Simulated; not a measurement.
# Hg4P6Br2, PBE: a self-consistent calculation at fixed positions

Program: an electronic-structure code (development build), plane waves with its own PAW datasets. The cell is a known structure type with other elements put in, at an estimated volume. It was generated, and needn't be a real material.

## Input

Lengths are in Å, energies in eV and positions fractional. Keys for the starting density, mixing and convergence are left out.

```yaml
crystal:
  lattice:
    - [4.121768, 4.63769, 0.0]
    - [4.121768, -4.63769, 0.0]
    - [1.374875, 0.0, -7.565426]
  atoms:
    - { symbol: Hg, position: [0.147, 0.853, 0.0] }
    - { symbol: Hg, position: [0.853, 0.147, 0.5] }
    - { symbol: Hg, position: [0.651, 0.357, 0.92] }
    - { symbol: Hg, position: [0.357, 0.651, 0.42] }
    - { symbol: P, position: [0.168, 0.092, 0.685] }
    - { symbol: P, position: [0.092, 0.168, 0.185] }
    - { symbol: P, position: [0.042, 0.458, 0.995] }
    - { symbol: P, position: [0.458, 0.042, 0.495] }
    - { symbol: P, position: [0.418, 0.338, 0.21] }
    - { symbol: P, position: [0.338, 0.418, 0.71] }
    - { symbol: Br, position: [0.623, 0.875, 0.93] }
    - { symbol: Br, position: [0.875, 0.623, 0.43] }
kpoints:
  mp_grid: { grid: [3, 3, 3], shift: [0.0, 0.0, 0.5] }
magnetization:
  spin_polarized: false
scf:
  occupations: { method: gaussian, width: 0.0359 }
  lower_state_search: "off"
hamiltonian:
  pseudopotentials: { kind: paw }
  xc: pbe
basis:
  ecutwfc: 420
```

## Result

- Free energy: -65354.1040 eV per cell, -5446.1753 eV per atom (its zero depends on the PAW datasets)
- Energy extrapolated to zero smearing: -65354.1040 eV per cell
- Valence electrons: 124
- k-points at the start of the run: 10
- Spin: not polarised

Electrons near each atom are the smooth valence density's integral over a sphere (radii in Å: Hg 1.40, P 1.39, Br 1.40). The spheres may overlap, only waves up to 11 Å⁻¹ are summed, and the values aren't ionic charges.

| Atom | Electrons |
|---|---|
| Hg 1 | 18.59 |
| Hg 2 | 18.59 |
| Hg 3 | 18.58 |
| Hg 4 | 18.58 |
| P 5 | 4.63 |
| P 6 | 4.63 |
| P 7 | 4.45 |
| P 8 | 4.45 |
| P 9 | 4.44 |
| P 10 | 4.44 |
| Br 11 | 6.03 |
| Br 12 | 6.03 |

Long-wave Fourier components of the smooth valence density, as the integral over the cell of the density times exp(-iG·r), in electrons:

| h k l | d, Å | Re | Im |
|---|---|---|---|
| 0 1 0 | 6.106 | -0.33 | -4.07 |
| 1 0 0 | 6.106 | -0.33 | -4.07 |
| 0 1 1 | 5.098 | 9.90 | 5.13 |
| 1 0 1 | 5.098 | -9.90 | -5.13 |
| 1 -1 0 | 4.638 | -11.9 | 0.00 |
| 0 1 -1 | 4.467 | -10.7 | 0.17 |
| 1 0 -1 | 4.467 | 10.7 | -0.17 |
| 1 1 0 | 4.055 | 46.1 | -1.61 |
| 1 -1 1 | 3.954 | 9.96 | -43.4 |
| 1 -1 -1 | 3.954 | -9.96 | -43.4 |
| 0 0 2 | 3.783 | 47.1 | 25.0 |
| 0 1 2 | 3.429 | 0.60 | -7.71 |
| 1 0 2 | 3.429 | 0.60 | -7.71 |
| 0 2 0 | 3.053 | -10.8 | 0.29 |

This state isn't known to be the ground state.
